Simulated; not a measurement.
# Sb4Tm4, a composed functional: a self-consistent calculation at fixed positions

Program: an electronic-structure code (development build), plane waves with its own PAW datasets. The cell is disordered. It was generated, and needn't be a real material.

## Input

Lengths are in Å, energies in eV and positions fractional. Keys for the starting density, mixing and convergence are left out.

```yaml
crystal:
  lattice:
    - [6.563377, 0.370074, -0.060624]
    - [-0.314742, 6.610055, 0.154603]
    - [-0.06364, 0.283554, 6.2017]
  atoms:
    - { symbol: Sb, position: [0.772265, 0.645003, 0.958264] }
    - { symbol: Sb, position: [0.077556, 0.417218, 0.738141] }
    - { symbol: Sb, position: [0.963361, 0.040173, 0.977169] }
    - { symbol: Sb, position: [0.820847, 0.387271, 0.355221] }
    - { symbol: Tm, position: [0.159957, 0.033357, 0.460859] }
    - { symbol: Tm, position: [0.299724, 0.671425, 0.093686] }
    - { symbol: Tm, position: [0.662318, 0.831365, 0.474986] }
    - { symbol: Tm, position: [0.485381, 0.15589, 0.897788] }
kpoints:
  mp_grid: { grid: [3, 3, 3], shift: [0.0, 0.5, 0.5] }
magnetization:
  spin_polarized: false
scf:
  occupations: { method: fermi_dirac }
  lower_state_search: "off"
hamiltonian:
  pseudopotentials: { kind: paw }
  xc:
    exchange: { pbe: { weight: 1.0, kappa: 0.902, mu: 0.2418 } }
    correlation: lyp
basis:
  ecutwfc: 420
```

## Result

- Free energy: -77741.9127 eV per cell, -9717.7391 eV per atom (its zero depends on the PAW datasets)
- Energy extrapolated to zero smearing: -77741.1625 eV per cell
- Valence electrons: 152
- k-points at the start of the run: 14
- Spin: not polarised

Electrons near each atom are the smooth valence density's integral over a sphere (radii in Å: Sb 1.40, Tm 1.40). The spheres may overlap, only waves up to 11 Å⁻¹ are summed, and the values aren't ionic charges.

| Atom | Electrons |
|---|---|
| Sb 1 | 13.20 |
| Sb 2 | 13.19 |
| Sb 3 | 13.18 |
| Sb 4 | 13.13 |
| Tm 5 | 20.87 |
| Tm 6 | 20.84 |
| Tm 7 | 20.83 |
| Tm 8 | 20.83 |

Long-wave Fourier components of the smooth valence density, as its integral over the cell times exp(-iG·r), in electrons:

| h k l | d, Å | Re | Im |
|---|---|---|---|
| 0 1 0 | 6.603 | 15.5 | 6.84 |
| 1 0 0 | 6.573 | 5.19 | 0.28 |
| 0 0 1 | 6.193 | 9.78 | 0.62 |
| 0 1 1 | 4.683 | 2.57 | 1.96 |
| 1 1 0 | 4.681 | -12.8 | -18.5 |
| 1 -1 0 | 4.636 | 1.84 | 2.31 |
| 1 0 -1 | 4.547 | -11.1 | -8.48 |
| 1 0 1 | 4.468 | -10.9 | -9.77 |
| 0 1 -1 | 4.368 | -33.3 | -2.06 |
| 1 -1 -1 | 3.825 | -19.5 | -8.02 |
| 1 1 1 | 3.802 | 0.70 | 2.82 |
| 1 1 -1 | 3.670 | 34.3 | 59.2 |
| 1 -1 1 | 3.607 | -10.0 | -2.53 |
| 0 2 0 | 3.301 | 3.54 | -18.0 |

This state isn't known to be the ground state.
